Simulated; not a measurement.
# RbF3V, a composed functional: a self-consistent calculation at fixed positions

Program: an electronic-structure code (development build), plane waves with its own PAW datasets. The cell is strained, with displaced atoms. It was generated, and needn't be a real material.

## Input

Lengths are in Å, energies in eV and positions fractional. Keys for the starting density, mixing and convergence are left out.

```yaml
crystal:
  lattice:
    - [4.212657, -0.022444, 0.012659]
    - [-0.022444, 4.082986, -0.056954]
    - [0.012659, -0.056954, 4.146227]
  atoms:
    - { symbol: Rb, position: [0.946926, 0.990729, 0.005575] }
    - { symbol: F, position: [0.527586, 0.467929, 0.954848] }
    - { symbol: F, position: [0.956153, 0.482848, 0.542161] }
    - { symbol: F, position: [0.513589, 0.991479, 0.484931] }
    - { symbol: V, position: [0.501669, 0.459976, 0.509366], spin: 2.0 }
kpoints:
  mp_grid: { grid: [3, 3, 3], shift: [0, 0, 0] }
magnetization:
  spin_polarized: true
scf:
  occupations: { method: gaussian, width: 0.0117 }
hamiltonian:
  pseudopotentials: { kind: paw }
  xc:
    exchange: pbe
    correlation: pbe
    exx: [{ coeff: 0.19, omega: 0.915 }, { coeff: 0.042 }]
basis:
  ecutwfc: 420
```

## Result

The hybrid ran on the mesh above. Its free energy and density were then corrected to a 4×5×4 mesh, by adding the change that a PBE run showed between the two meshes.

- Free energy: -8609.7953 eV per cell, -1721.9591 eV per atom (its zero depends on the PAW datasets)
- Valence electrons: 43
- k-points at the start of the run: 14
- Spin: collinear
- Total spin moment of the cell: about 3.0 μB

Electrons near each atom are the smooth valence density's integral over a sphere (radii in Å: Rb 1.40, F 0.96, V 1.40). The spheres may overlap, only waves up to 11 Å⁻¹ are summed, and the values aren't ionic charges. The spin moments are the program's own, from other spheres that don't overlap.

| Atom | Electrons | Spin moment, μB |
|---|---|---|
| Rb 1 | 7.51 | 0.00 |
| F 2 | 6.80 | 0.03 |
| F 3 | 6.78 | 0.03 |
| F 4 | 6.79 | 0.04 |
| V 5 | 12.73 | 2.02 |

Long-wave Fourier components of the smooth valence density, as its integral over the cell times exp(-iG·r), in electrons:

| h k l | d, Å | Re | Im |
|---|---|---|---|
| 1 0 0 | 4.212 | -10.9 | 5.37 |
| 0 0 1 | 4.145 | -10.5 | 3.19 |
| 0 1 0 | 4.082 | -9.98 | -3.72 |
| 1 0 1 | 2.963 | 6.79 | 0.00 |
| 0 1 -1 | 2.949 | 6.13 | 5.62 |
| 1 -1 0 | 2.947 | 6.22 | -3.23 |
| 1 0 -1 | 2.946 | 7.87 | 0.48 |
| 1 1 0 | 2.916 | 6.68 | 1.79 |
| 0 1 1 | 2.869 | 7.15 | -2.52 |
| 1 -1 1 | 2.430 | 10.5 | 1.88 |
| 1 1 -1 | 2.403 | 9.05 | 0.16 |
| 1 -1 -1 | 2.375 | 8.48 | 0.28 |
| 1 1 1 | 2.367 | 9.64 | 2.02 |
| 2 0 0 | 2.106 | 19.7 | 1.28 |

This state isn't known to be the ground state.
